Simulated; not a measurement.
# Tb3Mn3SiGa2, a composed functional +U: a self-consistent calculation at fixed positions

Program: an electronic-structure code (development build), plane waves with its own PAW datasets. The cell is strained, with displaced atoms. It was generated, and needn't be a real material.

## Input

Lengths are in Å, energies in eV and positions fractional. Keys for the starting density, mixing and convergence are left out.

```yaml
crystal:
  lattice:
    - [6.924455, -0.026115, -0.09463]
    - [-3.484844, 6.245671, 0.023405]
    - [-0.057861, -0.016881, 4.336729]
  atoms:
    - { symbol: Tb, position: [0.5364, 0.993017, 0.533486] }
    - { symbol: Tb, position: [0.383981, 0.412581, 0.526886] }
    - { symbol: Tb, position: [0.987246, 0.560045, 0.515067] }
    - { symbol: Mn, position: [0.192399, 0.976505, 0.947583] }
    - { symbol: Mn, position: [0.756171, 0.716122, 0.988245] }
    - { symbol: Mn, position: [0.015085, 0.262922, 0.940809] }
    - { symbol: Si, position: [0.005059, 0.01971, 0.465659] }
    - { symbol: Ga, position: [0.281402, 0.640657, 0.94242] }
    - { symbol: Ga, position: [0.73402, 0.366092, 0.021937] }
kpoints:
  mp_grid: { grid: [3, 3, 4], shift: [0.5, 0.5, 0.5] }
magnetization:
  spin_polarized: false
scf:
  occupations: { method: fermi_dirac, width: 0.0436 }
hamiltonian:
  pseudopotentials: { kind: paw }
  xc: { exchange: { pbe: 0.3, rpbe: 0.7 }, correlation: lda }
  hubbard:
    projectors: all-electron-ortho-atomic
    sites: [{ species: Mn, l: d, u_eff: 3.78 }]
basis:
  ecutwfc: 420
```

## Result

- Free energy: -50133.4789 eV per cell, -5570.3865 eV per atom (its zero depends on the PAW datasets)
- Energy extrapolated to zero smearing: -50133.3974 eV per cell
- Valence electrons: 132
- k-points at the start of the run: 18
- Spin: not polarised

Electrons near each atom are the smooth valence density's integral over a sphere (radii in Å: Tb 1.40, Mn 1.40, Si 1.40, Ga 1.40). The spheres may overlap, only waves up to 11 Å⁻¹ are summed, and the values aren't ionic charges.

| Atom | Electrons |
|---|---|
| Tb 1 | 16.85 |
| Tb 2 | 16.96 |
| Tb 3 | 17.13 |
| Mn 4 | 14.28 |
| Mn 5 | 14.23 |
| Mn 6 | 14.48 |
| Si 7 | 3.32 |
| Ga 8 | 12.39 |
| Ga 9 | 12.36 |

Eigenvalues of the Hubbard occupation matrices (for one spin):

- Mn 4 3d: 0.10 0.12 0.87 0.91 0.92
- Mn 5 3d: 0.08 0.09 0.88 0.91 0.93
- Mn 6 3d: 0.12 0.19 0.84 0.89 0.90

Long-wave Fourier components of the smooth valence density, as its integral over the cell times exp(-iG·r), in electrons:

| h k l | d, Å | Re | Im |
|---|---|---|---|
| 0 1 0 | 6.232 | -15.9 | -0.15 |
| 1 -1 0 | 6.071 | -10.6 | -2.27 |
| 1 0 0 | 6.032 | 6.59 | -6.29 |
| 0 0 1 | 4.335 | 11.2 | 18.3 |
| 1 -2 0 | 3.574 | -10.1 | -3.72 |
| 0 1 -1 | 3.572 | 3.97 | 2.47 |
| 1 0 -1 | 3.567 | 10.8 | 4.13 |
| 1 -1 -1 | 3.562 | 15.3 | -1.31 |
| 1 1 0 | 3.551 | -10.9 | -6.02 |
| 0 1 1 | 3.546 | 3.22 | 4.69 |
| 1 -1 1 | 3.495 | 5.78 | -4.68 |
| 1 0 1 | 3.476 | 27.9 | 7.18 |
| 2 -1 0 | 3.461 | 5.49 | -8.21 |
| 0 2 0 | 3.116 | 14.4 | 3.84 |

This state isn't known to be the ground state.
